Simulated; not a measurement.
# P4Mg2Si2, r2SCAN: a self-consistent calculation at fixed positions

Program: an electronic-structure code (development build), plane waves with its own PAW datasets. The cell is strained, with displaced atoms. It was generated, and needn't be a real material.

## Input

Lengths are in Å, energies in eV and positions fractional. Keys for the starting density, mixing and convergence are left out.

```yaml
crystal:
  lattice:
    - [0.004937, 5.543283, 0.004148]
    - [5.582106, 0.004937, -0.00142]
    - [2.794775, 2.77045, -4.939605]
  atoms:
    - { symbol: P, position: [0.379912, 0.394548, 0.756142] }
    - { symbol: P, position: [0.612254, 0.134146, 0.220409] }
    - { symbol: P, position: [0.87352, 0.855878, 0.759787] }
    - { symbol: P, position: [0.132694, 0.635954, 0.261484] }
    - { symbol: Mg, position: [0.486162, 0.487879, 0.011143] }
    - { symbol: Mg, position: [0.247101, 0.738539, 0.491642] }
    - { symbol: Si, position: [0.988948, 0.015453, 0.007268] }
    - { symbol: Si, position: [0.759889, 0.265452, 0.501556] }
kpoints:
  mp_grid: { grid: [4, 4, 4], shift: [0.5, 0.0, 0.5] }
magnetization:
  spin_polarized: false
scf:
  occupations: { method: fermi_dirac, width: 0.0798 }
  lower_state_search: "off"
hamiltonian:
  pseudopotentials: { kind: paw }
  xc: r2scan
basis:
  ecutwfc: 500
```

## Result

- Free energy: -8167.7435 eV per cell, -1020.9679 eV per atom (its zero depends on the PAW datasets)
- Energy extrapolated to zero smearing: -8167.7435 eV per cell
- Valence electrons: 48
- k-points at the start of the run: 32
- Spin: not polarised

Electrons near each atom are the smooth valence density's integral over a sphere (radii in Å: P 1.39, Mg 1.40, Si 1.40). The spheres may overlap, only waves up to 11 Å⁻¹ are summed, and the values aren't ionic charges.

| Atom | Electrons |
|---|---|
| P 1 | 4.80 |
| P 2 | 4.79 |
| P 3 | 4.67 |
| P 4 | 4.85 |
| Mg 5 | 9.82 |
| Mg 6 | 9.79 |
| Si 7 | 3.39 |
| Si 8 | 3.24 |

Long-wave Fourier components of the smooth valence density, as the integral over the cell of the density times exp(-iG·r), in electrons:

| h k l | d, Å | Re | Im |
|---|---|---|---|
| 0 0 1 | 4.941 | 0.74 | -1.04 |
| 0 1 1 | 4.861 | -4.76 | -7.65 |
| 0 1 0 | 4.859 | -7.51 | 5.88 |
| 1 0 0 | 4.838 | -6.22 | -6.92 |
| 1 0 1 | 4.832 | -7.94 | 6.87 |
| 1 1 1 | 3.937 | 0.04 | 0.18 |
| 1 -1 0 | 3.930 | -0.04 | 0.25 |
| 1 1 0 | 3.080 | 16.7 | 9.45 |
| 1 1 2 | 3.078 | 16.2 | -6.34 |
| 1 -1 -1 | 3.078 | 16.7 | -7.76 |
| 1 -1 1 | 3.074 | 16.3 | 7.46 |
| 0 1 2 | 2.837 | -7.91 | 5.49 |
| 0 1 -1 | 2.836 | -5.43 | -7.30 |
| 1 0 -1 | 2.834 | -6.08 | 5.52 |

This state isn't known to be the ground state.
